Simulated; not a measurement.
# RuAgF3, PBEsol with spin-orbit coupling: a self-consistent calculation at fixed positions

Program: an electronic-structure code (development build), plane waves with its own PAW datasets. The cell is a known structure type with other elements put in, at an estimated volume. It was generated, and needn't be a real material.

## Input

Lengths are in Å, energies in eV and positions fractional. Keys for the starting density, mixing and convergence are left out.

```yaml
crystal:
  lattice:
    - [3.845214, 0.0, 0.0]
    - [0.0, 3.845214, 0.0]
    - [0.0, 0.0, 3.845214]
  atoms:
    - { symbol: Ru, position: [0.5, 0.5, 0.5], spin: 2, spin_axis: [0.0, 0.0, 1.0] }
    - { symbol: Ag, position: [0.0, 0.0, 0.0] }
    - { symbol: F, position: [0.5, 0.5, 0.0] }
    - { symbol: F, position: [0.0, 0.5, 0.5] }
    - { symbol: F, position: [0.5, 0.0, 0.5] }
kpoints:
  mp_grid: { grid: [5, 5, 5], shift: [0.5, 0.5, 0.5] }
magnetization:
  noncollinear: true
  spin_orbit: true
scf:
  occupations: { method: cold, width: 0.1106 }
hamiltonian:
  pseudopotentials: { kind: paw_fr }
  xc: pbesol
basis:
  ecutwfc: 420
```

## Result

- Free energy: -15738.4250 eV per cell, -3147.6850 eV per atom (its zero depends on the PAW datasets)
- Energy extrapolated to zero smearing: -15738.4242 eV per cell
- Valence electrons: 56
- k-points at the start of the run: 18
- Spin: spinor wavefunctions
- Total spin moment of the cell: about (0.0, 0.0, 0.2) μB

Electrons near each atom are the smooth valence density's integral over a sphere (radii in Å: Ru 1.40, Ag 1.40, F 0.96). The spheres may overlap, only waves up to 11 Å⁻¹ are summed, and the values aren't ionic charges. The spin moments are the program's own, under a smooth weight round each atom that overlaps its neighbours', so an atom can show some of a neighbour's spin and they needn't add up to the total.

| Atom | Electrons | Spin moment (x, y, z), μB |
|---|---|---|
| Ru 1 | 16.17 | 0.00, 0.00, 0.08 |
| Ag 2 | 17.83 | 0.00, 0.00, 0.01 |
| F 3 | 6.81 | 0.00, 0.00, 0.02 |
| F 4 | 6.81 | 0.00, 0.00, 0.02 |
| F 5 | 6.81 | 0.00, 0.00, 0.02 |

Long-wave Fourier components of the smooth valence density, as its integral over the cell times exp(-iG·r), in electrons:

| h k l | d, Å | Re | Im |
|---|---|---|---|
| 0 0 1 | 3.845 | -2.82 | 0.00 |
| 0 1 0 | 3.845 | -2.82 | 0.00 |
| 1 0 0 | 3.845 | -2.82 | 0.00 |
| 0 1 1 | 2.719 | 15.4 | 0.00 |
| 0 1 -1 | 2.719 | 15.4 | 0.00 |
| 1 0 1 | 2.719 | 15.4 | 0.00 |
| 1 0 -1 | 2.719 | 15.4 | 0.00 |
| 1 1 0 | 2.719 | 15.4 | 0.00 |
| 1 -1 0 | 2.719 | 15.4 | 0.00 |
| 1 1 1 | 2.220 | 15.9 | 0.00 |
| 1 1 -1 | 2.220 | 15.9 | 0.00 |
| 1 -1 1 | 2.220 | 15.9 | 0.00 |
| 1 -1 -1 | 2.220 | 15.9 | 0.00 |
| 0 0 2 | 1.923 | 24.7 | 0.00 |

This state isn't known to be the ground state.
